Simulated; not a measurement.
# Nb4N4Cl4S4, a composed functional: a self-consistent calculation at fixed positions

Program: an electronic-structure code (development build), plane waves with its own PAW datasets. The cell is a known structure type with other elements put in, at an estimated volume. It was generated, and needn't be a real material.

## Input

Lengths are in Å, energies in eV and positions fractional. Keys for the starting density, mixing and convergence are left out.

```yaml
crystal:
  lattice:
    - [9.75735561, 0.0, 0.0]
    - [0.0, 4.06075354, 0.0]
    - [0.0, 0.0, 9.98829899]
  atoms:
    - { symbol: Nb, position: [0.155, 0.25, 0.609] }
    - { symbol: Nb, position: [0.345, 0.75, 0.109] }
    - { symbol: Nb, position: [0.655, 0.25, 0.891] }
    - { symbol: Nb, position: [0.845, 0.75, 0.391] }
    - { symbol: "N", position: [0.474, 0.25, 0.391] }
    - { symbol: "N", position: [0.026, 0.75, 0.891] }
    - { symbol: "N", position: [0.974, 0.25, 0.109] }
    - { symbol: "N", position: [0.526, 0.75, 0.609] }
    - { symbol: Cl, position: [0.134, 0.25, 0.829] }
    - { symbol: Cl, position: [0.366, 0.75, 0.329] }
    - { symbol: Cl, position: [0.634, 0.25, 0.671] }
    - { symbol: Cl, position: [0.866, 0.75, 0.171] }
    - { symbol: S, position: [0.199, 0.25, 0.391] }
    - { symbol: S, position: [0.301, 0.75, 0.891] }
    - { symbol: S, position: [0.699, 0.25, 0.109] }
    - { symbol: S, position: [0.801, 0.75, 0.609] }
kpoints:
  mp_grid: { grid: [2, 5, 2], shift: [0.5, 0.5, 0.0] }
magnetization:
  spin_polarized: false
scf:
  occupations: { method: fermi_dirac }
  lower_state_search: "off"
hamiltonian:
  pseudopotentials: { kind: paw }
  xc:
    exchange: { pbe: { weight: 1.0, kappa: 0.805, mu: 0.1823 } }
    correlation: { pbe: { weight: 1.0, beta: 0.0339 } }
total_charge: -2
basis:
  ecutwfc: 420
```

## Result

- Free energy: -27560.8888 eV per cell, -1722.5556 eV per atom (its zero depends on the PAW datasets)
- Energy extrapolated to zero smearing: -27560.4545 eV per cell
- Valence electrons: 126
- k-points at the start of the run: 6
- Spin: not polarised

Electrons near each atom are the smooth valence density's integral over a sphere (radii in Å: Nb 1.40, N 1.02, Cl 1.28, S 1.32). The spheres may overlap, only waves up to 11 Å⁻¹ are summed, and the values aren't ionic charges.

| Atom | Electrons |
|---|---|
| Nb 1 | 11.38 |
| Nb 2 | 11.38 |
| Nb 3 | 11.38 |
| Nb 4 | 11.38 |
| N 5 | 4.21 |
| N 6 | 4.21 |
| N 7 | 4.21 |
| N 8 | 4.21 |
| Cl 9 | 6.35 |
| Cl 10 | 6.35 |
| Cl 11 | 6.35 |
| Cl 12 | 6.35 |
| S 13 | 5.36 |
| S 14 | 5.36 |
| S 15 | 5.36 |
| S 16 | 5.36 |

Long-wave Fourier components of the smooth valence density, as its integral over the cell times exp(-iG·r), in electrons:

| h k l | d, Å | Re | Im |
|---|---|---|---|
| 1 0 1 | 6.980 | -2.49 | 0.00 |
| 1 0 -1 | 6.980 | -2.49 | 0.00 |
| 0 0 2 | 4.994 | 3.56 | 0.00 |
| 2 0 0 | 4.879 | -14.4 | 0.00 |
| 1 0 2 | 4.446 | 0.72 | 0.00 |
| 1 0 -2 | 4.446 | -0.72 | 0.00 |
| 2 0 1 | 4.384 | 36.1 | 0.00 |
| 2 0 -1 | 4.384 | -36.1 | 0.00 |
| 0 1 1 | 3.762 | 17.6 | 0.00 |
| 0 1 -1 | 3.762 | -17.6 | 0.00 |
| 1 1 1 | 3.510 | 25.7 | 0.00 |
| 1 1 -1 | 3.510 | 25.7 | 0.00 |
| 1 -1 1 | 3.510 | -25.7 | 0.00 |
| 1 -1 -1 | 3.510 | -25.7 | 0.00 |

This state isn't known to be the ground state.
